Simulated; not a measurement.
# Li8Zn4Si4Ge, PBE: a self-consistent calculation at fixed positions

Program: an electronic-structure code (development build), plane waves with its own PAW datasets. The cell is a crystal's, with a point defect. It was generated, and needn't be a real material.

## Input

Lengths are in Å, energies in eV and positions fractional. Keys for the starting density, mixing and convergence are left out.

```yaml
crystal:
  lattice:
    - [4.320843, -0.035721, -0.052649]
    - [-2.191357, 3.674961, 0.076312]
    - [-0.203903, 0.223541, 16.770397]
  atoms:
    - { symbol: Li, position: [0.317905, 0.634325, 0.03719] }
    - { symbol: Li, position: [0.67811, 0.344738, 0.954633] }
    - { symbol: Zn, position: [0.012578, 0.011106, 0.382304] }
    - { symbol: Zn, position: [0.026069, 0.012649, 0.610972] }
    - { symbol: Li, position: [0.339396, 0.671422, 0.542364] }
    - { symbol: Li, position: [0.667557, 0.30865, 0.455479] }
    - { symbol: Zn, position: [0.012234, 0.983043, 0.139799] }
    - { symbol: Zn, position: [0.001608, 0.978106, 0.864709] }
    - { symbol: Si, position: [0.30436, 0.64381, 0.871339] }
    - { symbol: Si, position: [0.661707, 0.327516, 0.127933] }
    - { symbol: Li, position: [0.339042, 0.66201, 0.709646] }
    - { symbol: Li, position: [0.685941, 0.347688, 0.288533] }
    - { symbol: Li, position: [0.330252, 0.669788, 0.200715] }
    - { symbol: Li, position: [0.675187, 0.345269, 0.797815] }
    - { symbol: Si, position: [0.314049, 0.672793, 0.38106] }
    - { symbol: Si, position: [0.676092, 0.340765, 0.624565] }
    - { symbol: Ge, position: [0.157277, 0.094613, 0.006426] }
kpoints:
  mp_grid: { grid: [5, 5, 1], shift: [0.0, 0.5, 0.5] }
magnetization:
  spin_polarized: false
scf:
  occupations: { method: fermi_dirac }
  lower_state_search: "off"
hamiltonian:
  pseudopotentials: { kind: paw }
  xc: pbe
basis:
  ecutwfc: 420
```

## Result

- Free energy: -21753.2611 eV per cell, -1279.6036 eV per atom (its zero depends on the PAW datasets)
- Energy extrapolated to zero smearing: -21753.1983 eV per cell
- Valence electrons: 102
- k-points at the start of the run: 13
- Spin: not polarised

Electrons near each atom are the smooth valence density's integral over a sphere (radii in Å: Li 1.40, Zn 1.40, Si 1.40, Ge 1.40). The spheres may overlap, only waves up to 11 Å⁻¹ are summed, and the values aren't ionic charges.

| Atom | Electrons |
|---|---|
| Li 1 | 3.25 |
| Li 2 | 3.15 |
| Zn 3 | 11.35 |
| Zn 4 | 11.35 |
| Li 5 | 2.78 |
| Li 6 | 2.77 |
| Zn 7 | 11.59 |
| Zn 8 | 11.52 |
| Si 9 | 3.32 |
| Si 10 | 3.32 |
| Li 11 | 2.62 |
| Li 12 | 2.62 |
| Li 13 | 2.80 |
| Li 14 | 2.80 |
| Si 15 | 3.31 |
| Si 16 | 3.30 |
| Ge 17 | 13.22 |

Long-wave Fourier components of the smooth valence density, as its integral over the cell times exp(-iG·r), in electrons:

| h k l | d, Å | Re | Im |
|---|---|---|---|
| 0 0 1 | 16.762 | 11.4 | -0.93 |
| 0 0 2 | 8.381 | 12.8 | -0.65 |
| 0 0 3 | 5.587 | 5.00 | 0.00 |
| 0 0 4 | 4.191 | -26.5 | -1.73 |
| 1 -1 0 | 3.746 | 34.9 | -7.98 |
| 1 0 0 | 3.693 | 32.3 | -12.1 |
| 1 -1 -1 | 3.683 | 8.57 | -5.03 |
| 0 1 0 | 3.656 | 33.5 | -5.34 |
| 1 -1 1 | 3.629 | 8.20 | -5.99 |
| 1 0 -1 | 3.612 | 4.64 | -7.02 |
| 1 0 1 | 3.601 | 3.97 | -8.75 |
| 0 1 1 | 3.592 | 5.46 | -5.03 |
| 0 1 -1 | 3.552 | 6.43 | -2.42 |
| 1 -1 -2 | 3.465 | 8.47 | -2.09 |

This state isn't known to be the ground state.
